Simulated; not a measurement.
# Si2Cu4O8, PBE +U: a self-consistent calculation at fixed positions

Program: an electronic-structure code (development build), plane waves with its own PAW datasets. The cell is a known structure type with other elements put in, at an estimated volume. It was generated, and needn't be a real material.

## Input

Lengths are in Å, energies in eV and positions fractional. Keys for the starting density, mixing and convergence are left out.

```yaml
crystal:
  lattice:
    - [0.0, 3.9373153, 3.9373153]
    - [3.9373153, 0.0, 3.9373153]
    - [3.9373153, 3.9373153, 0.0]
  atoms:
    - { symbol: Si, position: [0.125, 0.125, 0.125] }
    - { symbol: Si, position: [0.875, 0.875, 0.875] }
    - { symbol: Cu, position: [0.5, 0.5, 0.5], spin: 1.0 }
    - { symbol: Cu, position: [0.0, 0.5, 0.5], spin: 1.0 }
    - { symbol: Cu, position: [0.5, 0.5, 0.0], spin: 1.0 }
    - { symbol: Cu, position: [0.5, 0.0, 0.5], spin: 1.0 }
    - { symbol: O, position: [0.2441, 0.2441, 0.2441] }
    - { symbol: O, position: [0.2323, 0.7559, 0.7559] }
    - { symbol: O, position: [0.2441, 0.2441, 0.7677] }
    - { symbol: O, position: [0.7559, 0.2323, 0.7559] }
    - { symbol: O, position: [0.7677, 0.2441, 0.2441] }
    - { symbol: O, position: [0.7559, 0.7559, 0.7559] }
    - { symbol: O, position: [0.2441, 0.7677, 0.2441] }
    - { symbol: O, position: [0.7559, 0.7559, 0.2323] }
kpoints:
  mp_grid: { grid: [4, 4, 4], shift: [0.0, 0.0, 0.0] }
magnetization:
  spin_polarized: true
scf:
  occupations: { method: gaussian, width: 0.1507 }
hamiltonian:
  pseudopotentials: { kind: paw }
  xc: pbe
  hubbard:
    projectors: all-electron-ortho-atomic
    sites: [{ species: Cu, l: d, u_eff: 2.49 }]
basis:
  ecutwfc: 420
```

## Result

- Free energy: -32306.6300 eV per cell, -2307.6164 eV per atom (its zero depends on the PAW datasets)
- Energy extrapolated to zero smearing: -32306.6042 eV per cell
- Valence electrons: 132
- k-points at the start of the run: 36 (the crystal's symmetry wasn't imposed)
- Spin: collinear
- Total spin moment of the cell: about 4.0 μB

Electrons near each atom are the smooth valence density's integral over a sphere (radii in Å: Si 1.40, Cu 1.40, O 0.95). The spheres may overlap, only waves up to 11 Å⁻¹ are summed, and the values aren't ionic charges. The spin moments are the program's own, from other spheres that don't overlap.

| Atom | Electrons | Spin moment, μB |
|---|---|---|
| Si 1 | 7.35 | 0.00 |
| Si 2 | 7.35 | 0.00 |
| Cu 3 | 19.19 | 0.64 |
| Cu 4 | 19.19 | 0.64 |
| Cu 5 | 19.19 | 0.64 |
| Cu 6 | 19.19 | 0.64 |
| O 7 | 5.89 | 0.15 |
| O 8 | 5.89 | 0.15 |
| O 9 | 5.89 | 0.15 |
| O 10 | 5.89 | 0.15 |
| O 11 | 5.89 | 0.15 |
| O 12 | 5.89 | 0.15 |
| O 13 | 5.89 | 0.15 |
| O 14 | 5.89 | 0.15 |

Long-wave Fourier components of the smooth valence density, as its integral over the cell times exp(-iG·r), in electrons:

| h k l | d, Å | Re | Im |
|---|---|---|---|
| 0 0 1 | 4.546 | -27.8 | 0.00 |
| 0 1 0 | 4.546 | -27.8 | 0.00 |
| 1 0 0 | 4.546 | -27.8 | 0.00 |
| 1 1 1 | 4.546 | 27.8 | 0.00 |
| 0 1 -1 | 2.784 | 1.61 | 0.00 |
| 1 0 -1 | 2.784 | 1.62 | 0.00 |
| 1 1 2 | 2.784 | -1.61 | 0.00 |
| 1 2 1 | 2.784 | -1.62 | 0.00 |
| 1 -1 0 | 2.784 | 1.61 | 0.00 |
| 2 1 1 | 2.784 | -1.61 | 0.00 |
| 0 1 2 | 2.374 | -26.8 | 0.00 |
| 0 2 1 | 2.374 | -26.8 | 0.00 |
| 1 0 2 | 2.374 | -26.9 | 0.00 |
| 1 1 -1 | 2.374 | 26.8 | 0.00 |

This state isn't known to be the ground state.
